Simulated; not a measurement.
# CsCrP2S7, PBE: a self-consistent calculation at fixed positions

Program: an electronic-structure code (development build), plane waves with its own PAW datasets. The cell is strained, with displaced atoms. It was generated, and needn't be a real material.

## Input

Lengths are in Å, energies in eV and positions fractional. Keys for the starting density, mixing and convergence are left out.

```yaml
crystal:
  lattice:
    - [4.287566, 4.76093, 0.078402]
    - [4.186379, -4.669913, -0.039986]
    - [0.847892, -0.073558, -6.660865]
  atoms:
    - { symbol: Cs, position: [0.902958, 0.105463, 0.997811] }
    - { symbol: Cr, position: [0.481882, 0.51533, 0.497557] }
    - { symbol: P, position: [0.932007, 0.65171, 0.578481] }
    - { symbol: P, position: [0.341939, 0.054895, 0.427619] }
    - { symbol: S, position: [0.682099, 0.648415, 0.766311] }
    - { symbol: S, position: [0.348975, 0.323475, 0.234679] }
    - { symbol: S, position: [0.843537, 0.525482, 0.338768] }
    - { symbol: S, position: [0.480509, 0.155677, 0.665444] }
    - { symbol: S, position: [0.175579, 0.54845, 0.721384] }
    - { symbol: S, position: [0.456212, 0.822382, 0.286943] }
    - { symbol: S, position: [0.008978, 0.985047, 0.502032] }
kpoints:
  mp_grid: { grid: [3, 3, 3], shift: [0.0, 0.0, 0.0] }
magnetization:
  spin_polarized: false
scf:
  occupations: { method: fermi_dirac }
  lower_state_search: "off"
hamiltonian:
  pseudopotentials: { kind: paw }
  xc: pbe
basis:
  ecutwfc: 420
```

## Result

- Free energy: -16879.1005 eV per cell, -1534.4637 eV per atom (its zero depends on the PAW datasets)
- Energy extrapolated to zero smearing: -16878.9430 eV per cell
- Valence electrons: 75
- k-points at the start of the run: 14
- Spin: not polarised

Electrons near each atom are the smooth valence density's integral over a sphere (radii in Å: Cs 1.40, Cr 1.40, P 1.39, S 1.32). The spheres may overlap, only waves up to 11 Å⁻¹ are summed, and the values aren't ionic charges.

| Atom | Electrons |
|---|---|
| Cs 1 | 6.69 |
| Cr 2 | 13.48 |
| P 3 | 5.88 |
| P 4 | 5.69 |
| S 5 | 5.53 |
| S 6 | 5.49 |
| S 7 | 5.54 |
| S 8 | 5.49 |
| S 9 | 5.49 |
| S 10 | 5.55 |
| S 11 | 5.54 |

Long-wave Fourier components of the smooth valence density, as its integral over the cell times exp(-iG·r), in electrons:

| h k l | d, Å | Re | Im |
|---|---|---|---|
| 0 0 1 | 6.663 | -24.2 | 0.23 |
| 1 0 0 | 6.353 | -10.3 | -1.24 |
| 0 1 0 | 6.201 | -10.7 | 1.51 |
| 0 1 1 | 4.801 | 8.81 | -8.70 |
| 1 0 1 | 4.782 | 8.90 | 8.73 |
| 1 -1 0 | 4.713 | 14.7 | -2.12 |
| 1 0 -1 | 4.434 | 14.5 | 1.80 |
| 0 1 -1 | 4.316 | 13.6 | -2.93 |
| 1 1 0 | 4.205 | 4.80 | -0.04 |
| 1 -1 -1 | 3.894 | -8.83 | 9.59 |
| 1 -1 1 | 3.804 | -8.13 | 8.52 |
| 1 1 1 | 3.770 | -10.2 | -0.32 |
| 1 1 -1 | 3.375 | 1.11 | 0.05 |
| 0 0 2 | 3.332 | 4.39 | 0.68 |

This state isn't known to be the ground state.
